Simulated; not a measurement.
# F6In2Pb3P3, PBE: a self-consistent calculation at fixed positions

Program: an electronic-structure code (development build), plane waves with its own PAW datasets. The cell is a stack of two films. It was generated, and needn't be a real material.

## Input

Lengths are in Å, energies in eV and positions fractional. Keys for the starting density, mixing and convergence are left out.

```yaml
crystal:
  lattice:
    - [4.325544, 0.020554, 0.056913]
    - [-2.180572, -3.727278, 0.020676]
    - [0.227966, -0.227248, 17.624035]
  atoms:
    - { symbol: F, position: [0.069126, 0.943117, 0.402356] }
    - { symbol: F, position: [0.649974, 0.346114, 0.406165] }
    - { symbol: F, position: [0.487296, 0.770927, 0.405177] }
    - { symbol: F, position: [0.399639, 0.440463, 0.173655] }
    - { symbol: F, position: [0.823974, 0.017784, 0.171396] }
    - { symbol: F, position: [0.997127, 0.60506, 0.171396] }
    - { symbol: In, position: [0.076834, 0.354885, 0.056665] }
    - { symbol: In, position: [0.734221, 0.687522, 0.289428] }
    - { symbol: Pb, position: [0.81047, 0.178662, 0.600864] }
    - { symbol: Pb, position: [0.152099, 0.841054, 0.770538] }
    - { symbol: Pb, position: [0.484217, 0.511294, 0.933677] }
    - { symbol: P, position: [0.136843, 0.832461, 0.519921] }
    - { symbol: P, position: [0.476704, 0.508535, 0.685135] }
    - { symbol: P, position: [0.803578, 0.169818, 0.851583] }
kpoints:
  mp_grid: { grid: [5, 5, 1], shift: [0.5, 0.0, 0.5] }
magnetization:
  spin_polarized: false
scf:
  occupations: { method: fermi_dirac }
  lower_state_search: "off"
hamiltonian:
  pseudopotentials: { kind: paw }
  xc: pbe
basis:
  ecutwfc: 420
```

## Result

- Free energy: -54019.7649 eV per cell, -3858.5546 eV per atom (its zero depends on the PAW datasets)
- Energy extrapolated to zero smearing: -54019.5831 eV per cell
- Valence electrons: 125
- k-points at the start of the run: 13
- Spin: not polarised

Electrons near each atom are the smooth valence density's integral over a sphere (radii in Å: F 0.96, In 1.40, Pb 1.40, P 1.39). The spheres may overlap, only waves up to 11 Å⁻¹ are summed, and the values aren't ionic charges.

| Atom | Electrons |
|---|---|
| F 1 | 6.55 |
| F 2 | 6.51 |
| F 3 | 6.52 |
| F 4 | 6.56 |
| F 5 | 6.57 |
| F 6 | 6.57 |
| In 7 | 11.30 |
| In 8 | 10.97 |
| Pb 9 | 11.96 |
| Pb 10 | 11.99 |
| Pb 11 | 12.06 |
| P 12 | 3.91 |
| P 13 | 4.30 |
| P 14 | 4.34 |

Long-wave Fourier components of the smooth valence density, as its integral over the cell times exp(-iG·r), in electrons:

| h k l | d, Å | Re | Im |
|---|---|---|---|
| 0 0 1 | 17.615 | 0.76 | -10.9 |
| 0 0 2 | 8.807 | -5.49 | 0.40 |
| 0 0 3 | 5.872 | -3.42 | -6.46 |
| 0 0 4 | 4.404 | -15.2 | 12.3 |
| 1 -1 0 | 3.754 | 10.4 | 5.60 |
| 1 0 0 | 3.721 | 6.06 | 8.79 |
| 0 1 0 | 3.716 | -10.6 | 4.93 |
| 1 -1 1 | 3.679 | 11.7 | -1.73 |
| 1 0 1 | 3.668 | 13.5 | -12.5 |
| 1 -1 -1 | 3.664 | 5.25 | 25.0 |
| 0 1 1 | 3.655 | -12.3 | 3.55 |
| 0 1 -1 | 3.617 | -24.7 | -15.2 |
| 1 0 -1 | 3.615 | -8.19 | -10.6 |
| 0 0 5 | 3.523 | 25.1 | 12.5 |

This state isn't known to be the ground state.
